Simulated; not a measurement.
# Fe6Ga2, a composed functional: a self-consistent calculation at fixed positions

Program: an electronic-structure code (development build), plane waves with its own PAW datasets. The cell is disordered. It was generated, and needn't be a real material.

## Input

Lengths are in Å, energies in eV and positions fractional. Keys for the starting density, mixing and convergence are left out.

```yaml
crystal:
  lattice:
    - [5.078662, -0.214362, -0.311156]
    - [-0.220254, 5.116983, 0.143678]
    - [0.19876, 0.179207, 4.136269]
  atoms:
    - { symbol: Fe, position: [0.194931, 0.684379, 0.623123] }
    - { symbol: Fe, position: [0.776082, 0.800589, 0.406116] }
    - { symbol: Fe, position: [0.403069, 0.575995, 0.136657] }
    - { symbol: Fe, position: [0.381422, 0.03611, 0.263249] }
    - { symbol: Fe, position: [0.499408, 0.350454, 0.658131] }
    - { symbol: Fe, position: [0.987168, 0.251802, 0.360959] }
    - { symbol: Ga, position: [0.705079, 0.985973, 0.884615] }
    - { symbol: Ga, position: [0.839834, 0.558149, 0.960279] }
kpoints:
  mp_grid: { grid: [4, 4, 4], shift: [0.5, 0.0, 0.0] }
magnetization:
  spin_polarized: false
scf:
  occupations: { method: fermi_dirac, width: 0.1037 }
  lower_state_search: "off"
hamiltonian:
  pseudopotentials: { kind: paw }
  xc: { exchange: r2scan, correlation: pbe }
basis:
  ecutwfc: 500
```

## Result

- Free energy: -34481.0350 eV per cell, -4310.1294 eV per atom (its zero depends on the PAW datasets)
- Energy extrapolated to zero smearing: -34480.7323 eV per cell
- Valence electrons: 122
- k-points at the start of the run: 32
- Spin: not polarised

Electrons near each atom are the smooth valence density's integral over a sphere (radii in Å: Fe 1.40, Ga 1.40). The spheres may overlap, only waves up to 11 Å⁻¹ are summed, and the values aren't ionic charges.

| Atom | Electrons |
|---|---|
| Fe 1 | 15.88 |
| Fe 2 | 16.15 |
| Fe 3 | 16.03 |
| Fe 4 | 15.80 |
| Fe 5 | 15.88 |
| Fe 6 | 15.55 |
| Ga 7 | 12.60 |
| Ga 8 | 12.71 |

Long-wave Fourier components of the smooth valence density, as its integral over the cell times exp(-iG·r), in electrons:

| h k l | d, Å | Re | Im |
|---|---|---|---|
| 0 1 0 | 5.093 | -7.82 | 9.14 |
| 1 0 0 | 5.073 | -12.0 | 4.41 |
| 0 0 1 | 4.135 | -10.6 | -10.8 |
| 1 -1 0 | 3.759 | 1.14 | 6.02 |
| 1 1 0 | 3.449 | -3.79 | 10.7 |
| 0 1 1 | 3.323 | -7.52 | -7.49 |
| 1 0 -1 | 3.219 | -2.32 | 10.1 |
| 1 0 1 | 3.191 | -14.3 | 6.65 |
| 0 1 -1 | 3.108 | -2.90 | 13.8 |
| 1 -1 -1 | 2.864 | -14.4 | 7.91 |
| 1 -1 1 | 2.706 | 7.64 | -5.48 |
| 1 1 1 | 2.702 | -29.0 | 7.96 |
| 1 1 -1 | 2.598 | 22.7 | -17.4 |
| 0 2 0 | 2.546 | 0.84 | -8.36 |

This state isn't known to be the ground state.
